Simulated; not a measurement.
# Sb2V6, r2SCAN: a self-consistent calculation at fixed positions

Program: an electronic-structure code (development build), plane waves with its own PAW datasets. The cell is strained, with displaced atoms. It was generated, and needn't be a real material.

## Input

Lengths are in Å, energies in eV and positions fractional. Keys for the starting density, mixing and convergence are left out.

```yaml
crystal:
  lattice:
    - [4.904611, 0.14278, 0.113886]
    - [0.14278, 5.002492, -0.034331]
    - [0.113886, -0.034331, 5.119517]
  atoms:
    - { symbol: Sb, position: [0.983461, 0.028264, 0.995542] }
    - { symbol: Sb, position: [0.495854, 0.48044, 0.498357] }
    - { symbol: V, position: [0.248127, 0.004956, 0.495523] }
    - { symbol: V, position: [0.506208, 0.747086, 0.981806] }
    - { symbol: V, position: [0.727394, 0.009786, 0.506478] }
    - { symbol: V, position: [0.508937, 0.235769, 0.006475] }
    - { symbol: V, position: [0.0028, 0.514262, 0.732269] }
    - { symbol: V, position: [0.968565, 0.497318, 0.262468] }
kpoints:
  mp_grid: { grid: [4, 4, 4], shift: [0.0, 0.5, 0.0] }
magnetization:
  spin_polarized: false
scf:
  occupations: { method: fermi_dirac }
  lower_state_search: "off"
hamiltonian:
  pseudopotentials: { kind: paw }
  xc: r2scan
basis:
  ecutwfc: 500
```

## Result

- Free energy: -30501.6520 eV per cell, -3812.7065 eV per atom (its zero depends on the PAW datasets)
- Energy extrapolated to zero smearing: -30501.5664 eV per cell
- Valence electrons: 108
- k-points at the start of the run: 32
- Spin: not polarised

Electrons near each atom are the smooth valence density's integral over a sphere (radii in Å: Sb 1.40, V 1.40). The spheres may overlap, only waves up to 11 Å⁻¹ are summed, and the values aren't ionic charges.

| Atom | Electrons |
|---|---|
| Sb 1 | 13.48 |
| Sb 2 | 13.54 |
| V 3 | 12.30 |
| V 4 | 12.23 |
| V 5 | 12.39 |
| V 6 | 12.39 |
| V 7 | 12.29 |
| V 8 | 12.31 |

Long-wave Fourier components of the smooth valence density, as its integral over the cell times exp(-iG·r), in electrons:

| h k l | d, Å | Re | Im |
|---|---|---|---|
| 0 0 1 | 5.115 | -2.17 | 1.13 |
| 0 1 0 | 4.996 | 0.69 | -3.80 |
| 1 0 0 | 4.895 | -1.67 | 3.82 |
| 1 0 1 | 3.621 | 2.25 | 2.00 |
| 1 1 0 | 3.602 | 0.07 | -0.25 |
| 0 1 -1 | 3.602 | 6.16 | -0.30 |
| 0 1 1 | 3.546 | 1.28 | 0.74 |
| 1 0 -1 | 3.458 | -0.46 | 2.36 |
| 1 -1 0 | 3.399 | -1.26 | -0.64 |
| 1 1 1 | 2.977 | 0.14 | -1.85 |
| 1 1 -1 | 2.914 | 3.92 | -1.83 |
| 1 -1 1 | 2.888 | -0.93 | 3.70 |
| 1 -1 -1 | 2.777 | 4.46 | 3.41 |
| 0 0 2 | 2.558 | 30.2 | 0.99 |

This state isn't known to be the ground state.
